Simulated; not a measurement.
# SiNSc3, r2SCAN: a self-consistent calculation at fixed positions

Program: an electronic-structure code (development build), plane waves with its own PAW datasets. The cell is a known structure type with other elements put in, then strained and with its atoms displaced. It was generated, and needn't be a real material.

## Input

Lengths are in Å, energies in eV and positions fractional. Keys for the starting density, mixing and convergence are left out.

```yaml
crystal:
  lattice:
    - [4.340195, -0.028019, 0.030941]
    - [-0.028019, 4.419321, -0.105097]
    - [0.030941, -0.105097, 4.284629]
  atoms:
    - { symbol: Si, position: [0.020187, 0.983046, 0.996126] }
    - { symbol: "N", position: [0.501276, 0.497507, 0.502725] }
    - { symbol: Sc, position: [0.5082, 0.503943, 0.002782] }
    - { symbol: Sc, position: [0.999796, 0.498268, 0.492946] }
    - { symbol: Sc, position: [0.49841, 0.004261, 0.500539] }
kpoints:
  mp_grid: { grid: [4, 4, 4], shift: [0.0, 0.0, 0.0] }
magnetization:
  spin_polarized: false
scf:
  occupations: { method: fermi_dirac }
  lower_state_search: "off"
hamiltonian:
  pseudopotentials: { kind: paw }
  xc: r2scan
basis:
  ecutwfc: 500
```

## Result

- Free energy: -7451.8135 eV per cell, -1490.3627 eV per atom (its zero depends on the PAW datasets)
- Energy extrapolated to zero smearing: -7451.7652 eV per cell
- Valence electrons: 42
- k-points at the start of the run: 36
- Spin: not polarised

Electrons near each atom are the smooth valence density's integral over a sphere (radii in Å: Si 1.40, N 1.02, Sc 1.40). The spheres may overlap, only waves up to 11 Å⁻¹ are summed, and the values aren't ionic charges.

| Atom | Electrons |
|---|---|
| Si 1 | 3.23 |
| N 2 | 5.05 |
| Sc 3 | 9.82 |
| Sc 4 | 9.78 |
| Sc 5 | 9.73 |

Long-wave Fourier components of the smooth valence density, as its integral over the cell times exp(-iG·r), in electrons:

| h k l | d, Å | Re | Im |
|---|---|---|---|
| 0 1 0 | 4.415 | -10.2 | 0.09 |
| 1 0 0 | 4.340 | -10.1 | 0.08 |
| 0 0 1 | 4.281 | -10.1 | -0.35 |
| 0 1 -1 | 3.150 | -1.68 | 0.21 |
| 1 -1 0 | 3.114 | -1.72 | -0.73 |
| 1 1 0 | 3.076 | -1.71 | -0.46 |
| 1 0 1 | 3.069 | -1.70 | -0.02 |
| 1 0 -1 | 3.026 | -1.73 | 0.44 |
| 0 1 1 | 3.002 | -1.74 | 0.95 |
| 1 -1 1 | 2.573 | 14.0 | 0.15 |
| 1 1 -1 | 2.526 | 13.7 | -0.66 |
| 1 1 1 | 2.470 | 13.3 | -0.28 |
| 1 -1 -1 | 2.467 | 13.2 | -0.20 |
| 0 2 0 | 2.208 | 16.6 | -0.24 |

This state isn't known to be the ground state.
